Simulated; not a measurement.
# Co2VGa, PBE: a self-consistent calculation at fixed positions

Program: an electronic-structure code (development build), plane waves with its own PAW datasets. The cell matches entry 1524871 of the Crystallography Open Database, at 0.997 times its volume per atom.

## Input

Lengths are in Å, energies in eV and positions fractional. Keys for the starting density, mixing and convergence are left out.

```yaml
crystal:
  lattice:
    - [0.0, 2.88812, 2.88812]
    - [2.88812, 0.0, 2.88812]
    - [2.88812, 2.88812, 0.0]
  atoms:
    - { symbol: Co, position: [0.25, 0.25, 0.25] }
    - { symbol: Co, position: [0.75, 0.75, 0.75] }
    - { symbol: V, position: [0.5, 0.5, 0.5] }
    - { symbol: Ga, position: [0.0, 0.0, 0.0] }
kpoints:
  mp_grid: { grid: [5, 5, 5], shift: [0.0, 0.0, 0.0] }
magnetization:
  spin_polarized: false
scf:
  occupations: { method: fermi_dirac, width: 0.0236 }
  lower_state_search: "off"
hamiltonian:
  pseudopotentials: { kind: paw }
  xc: pbe
basis:
  ecutwfc: 420
```

## Result

- Free energy: -16948.7079 eV per cell, -4237.1770 eV per atom (its zero depends on the PAW datasets)
- Energy extrapolated to zero smearing: -16948.6993 eV per cell
- Valence electrons: 60
- k-points at the start of the run: 10
- Spin: not polarised

Electrons near each atom are the smooth valence density's integral over a sphere (radii in Å: Co 1.39, V 1.40, Ga 1.40). The spheres may overlap, only waves up to 11 Å⁻¹ are summed, and the values aren't ionic charges.

| Atom | Electrons |
|---|---|
| Co 1 | 16.90 |
| Co 2 | 16.90 |
| V 3 | 12.32 |
| Ga 4 | 12.46 |

Long-wave Fourier components of the smooth valence density, as its integral over the cell times exp(-iG·r), in electrons:

| h k l | d, Å | Re | Im |
|---|---|---|---|
| 0 0 1 | 3.335 | 0.66 | 0.00 |
| 0 1 0 | 3.335 | 0.66 | 0.00 |
| 1 0 0 | 3.335 | 0.66 | 0.00 |
| 1 1 1 | 3.335 | 0.66 | 0.00 |
| 0 1 1 | 2.888 | -7.78 | 0.00 |
| 1 0 1 | 2.888 | -7.78 | 0.00 |
| 1 1 0 | 2.888 | -7.78 | 0.00 |
| 1 2 1 | 2.042 | 32.2 | 0.00 |
| 2 1 1 | 2.042 | 32.2 | 0.00 |
| 0 1 -1 | 2.042 | 32.2 | 0.00 |
| 1 0 -1 | 2.042 | 32.2 | 0.00 |
| 1 1 2 | 2.042 | 32.2 | 0.00 |
| 1 -1 0 | 2.042 | 32.2 | 0.00 |
| 0 1 2 | 1.742 | 1.46 | 0.00 |

This state isn't known to be the ground state.
